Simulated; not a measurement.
# NiF5Pt, PBE with spin-orbit coupling: a self-consistent calculation at fixed positions

Program: an electronic-structure code (development build), plane waves with its own PAW datasets. The cell is a crystal's, with a point defect. It was generated, and needn't be a real material.

## Input

Lengths are in Å, energies in eV and positions fractional. Keys for the starting density, mixing and convergence are left out.

```yaml
crystal:
  lattice:
    - [4.858469, -0.006185, 0.033132]
    - [-2.434591, 4.239042, -0.035623]
    - [-2.400374, 1.394722, 4.532783]
  atoms:
    - { symbol: Ni, position: [0.52705, 0.508973, 0.500098], spin: 2, spin_axis: [-0.45159, 0.26239, 0.85277] }
    - { symbol: F, position: [0.242851, 0.113611, 0.727427] }
    - { symbol: F, position: [0.898787, 0.369372, 0.738535] }
    - { symbol: F, position: [0.764957, 0.913077, 0.230102] }
    - { symbol: F, position: [0.047087, 0.628321, 0.232552] }
    - { symbol: F, position: [0.360359, 0.250243, 0.226646] }
    - { symbol: Pt, position: [0.005518, 0.05428, 0.008151] }
kpoints:
  mp_grid: { grid: [5, 5, 4], shift: [0.0, 0.5, 0.0] }
magnetization:
  noncollinear: true
  spin_orbit: true
scf:
  occupations: { method: methfessel_paxton, width: 0.0385 }
hamiltonian:
  pseudopotentials: { kind: paw_fr }
  xc: pbe
basis:
  ecutwfc: 420
```

## Result

- Free energy: -22429.3368 eV per cell, -3204.1910 eV per atom (its zero depends on the PAW datasets)
- Energy extrapolated to zero smearing: -22429.3368 eV per cell
- Valence electrons: 71
- k-points at the start of the run: 100
- Spin: spinor wavefunctions
- Total spin moment of the cell: about (-0.2, -0.6, 0.8) μB

Electrons near each atom are the smooth valence density's integral over a sphere (radii in Å: Ni 1.38, F 0.96, Pt 1.40). The spheres may overlap, only waves up to 11 Å⁻¹ are summed, and the values aren't ionic charges. The spin moments are the program's own, under a smooth weight round each atom that overlaps its neighbours', so an atom can show some of a neighbour's spin and they needn't add up to the total.

| Atom | Electrons | Spin moment (x, y, z), μB |
|---|---|---|
| Ni 1 | 17.54 | -0.20, -0.77, 0.94 |
| F 2 | 6.69 | -0.01, -0.05, 0.06 |
| F 3 | 6.97 | -0.01, -0.04, 0.03 |
| F 4 | 6.93 | -0.01, -0.02, 0.03 |
| F 5 | 6.71 | -0.01, -0.01, 0.02 |
| F 6 | 6.99 | 0.00, 0.01, -0.02 |
| Pt 7 | 19.10 | 0.01, 0.12, -0.14 |

Long-wave Fourier components of the smooth valence density, as its integral over the cell times exp(-iG·r), in electrons:

| h k l | d, Å | Re | Im |
|---|---|---|---|
| 0 0 1 | 4.555 | -0.61 | -6.93 |
| 0 1 0 | 4.056 | -1.26 | -10.5 |
| 1 0 0 | 4.032 | 6.04 | -0.82 |
| 1 -1 -1 | 4.013 | -3.68 | 11.1 |
| 1 -1 0 | 3.616 | 27.2 | -3.17 |
| 0 1 1 | 3.586 | 35.0 | -5.00 |
| 1 0 -1 | 3.573 | 24.1 | -4.29 |
| 0 1 -1 | 2.671 | 13.5 | -2.25 |
| 1 0 1 | 2.662 | 23.5 | -0.30 |
| 1 -1 -2 | 2.634 | 21.7 | 7.67 |
| 1 -2 -1 | 2.444 | 4.39 | 7.76 |
| 1 1 0 | 2.439 | 8.46 | -2.69 |
| 2 -1 -1 | 2.429 | 12.2 | -5.08 |
| 1 -1 1 | 2.311 | -2.58 | -0.03 |

This state isn't known to be the ground state.
